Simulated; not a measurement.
# Sr2Cr2O8, PBE +U: a self-consistent calculation at fixed positions

Program: an electronic-structure code (development build), plane waves with its own PAW datasets. The cell matches entry 1547818 of the Crystallography Open Database, at 1.022 times its volume per atom.

## Input

Lengths are in Å, energies in eV and positions fractional. Keys for the starting density, mixing and convergence are left out.

```yaml
crystal:
  lattice:
    - [-2.50297207, 2.50297207, 5.96482923]
    - [2.50297207, -2.50297207, 5.96482923]
    - [2.50297207, 2.50297207, -5.96482923]
  atoms:
    - { symbol: Sr, position: [0.875, 0.625, 0.25] }
    - { symbol: Sr, position: [0.125, 0.375, 0.75] }
    - { symbol: Cr, position: [0.375, 0.125, 0.25] }
    - { symbol: Cr, position: [0.625, 0.875, 0.75] }
    - { symbol: O, position: [0.1577, 0.2824, 0.3499] }
    - { symbol: O, position: [0.7824, 0.9325, 0.1247] }
    - { symbol: O, position: [0.4325, 0.8078, 0.1501] }
    - { symbol: O, position: [0.3078, 0.6577, 0.3753] }
    - { symbol: O, position: [0.8423, 0.7176, 0.6501] }
    - { symbol: O, position: [0.2176, 0.0675, 0.8753] }
    - { symbol: O, position: [0.5675, 0.1922, 0.8499] }
    - { symbol: O, position: [0.6922, 0.3423, 0.6247] }
kpoints:
  mp_grid: { grid: [4, 4, 5], shift: [0.5, 0.5, 0.0] }
magnetization:
  spin_polarized: true
scf:
  occupations: { method: fermi_dirac }
hamiltonian:
  pseudopotentials: { kind: paw }
  xc: pbe
  hubbard:
    projectors: all-electron-ortho-atomic
    sites: [{ species: Cr, l: d, u_eff: 5.45 }]
basis:
  ecutwfc: 420
```

## Result

- Free energy: -18378.0427 eV per cell, -1531.5036 eV per atom (its zero depends on the PAW datasets)
- Energy extrapolated to zero smearing: -18378.0427 eV per cell
- Valence electrons: 96
- k-points at the start of the run: 40
- Spin: collinear, with every site's spin moment under 0.01 μB

Electrons near each atom are the smooth valence density's integral over a sphere (radii in Å: Sr 1.40, Cr 1.40, O 0.95). The spheres may overlap, only waves up to 11 Å⁻¹ are summed, and the values aren't ionic charges.

| Atom | Electrons |
|---|---|
| Sr 1 | 8.18 |
| Sr 2 | 8.18 |
| Cr 3 | 16.44 |
| Cr 4 | 16.44 |
| O 5 | 5.71 |
| O 6 | 5.71 |
| O 7 | 5.71 |
| O 8 | 5.71 |
| O 9 | 5.71 |
| O 10 | 5.71 |
| O 11 | 5.71 |
| O 12 | 5.71 |

Long-wave Fourier components of the smooth valence density, as its integral over the cell times exp(-iG·r), in electrons:

| h k l | d, Å | Re | Im |
|---|---|---|---|
| 1 0 -1 | 4.616 | 11.8 | 0.00 |
| 0 1 0 | 4.616 | 11.8 | 0.00 |
| 0 1 -1 | 4.616 | 11.8 | 0.00 |
| 1 0 0 | 4.616 | -11.8 | 0.00 |
| 1 2 -2 | 3.114 | 14.3 | 0.00 |
| 1 2 -1 | 3.114 | -14.3 | 0.00 |
| 2 1 -2 | 3.114 | -14.3 | 0.00 |
| 2 1 -1 | 3.114 | -14.3 | 0.00 |
| 0 2 -1 | 3.044 | 28.9 | 0.00 |
| 1 1 0 | 3.044 | -28.9 | 0.00 |
| 1 1 -2 | 3.044 | 28.9 | 0.00 |
| 2 0 -1 | 3.044 | -28.9 | 0.00 |
| 2 2 -2 | 2.982 | -12.5 | 0.00 |
| 1 -1 -1 | 2.503 | 5.62 | 0.00 |

This state isn't known to be the ground state.
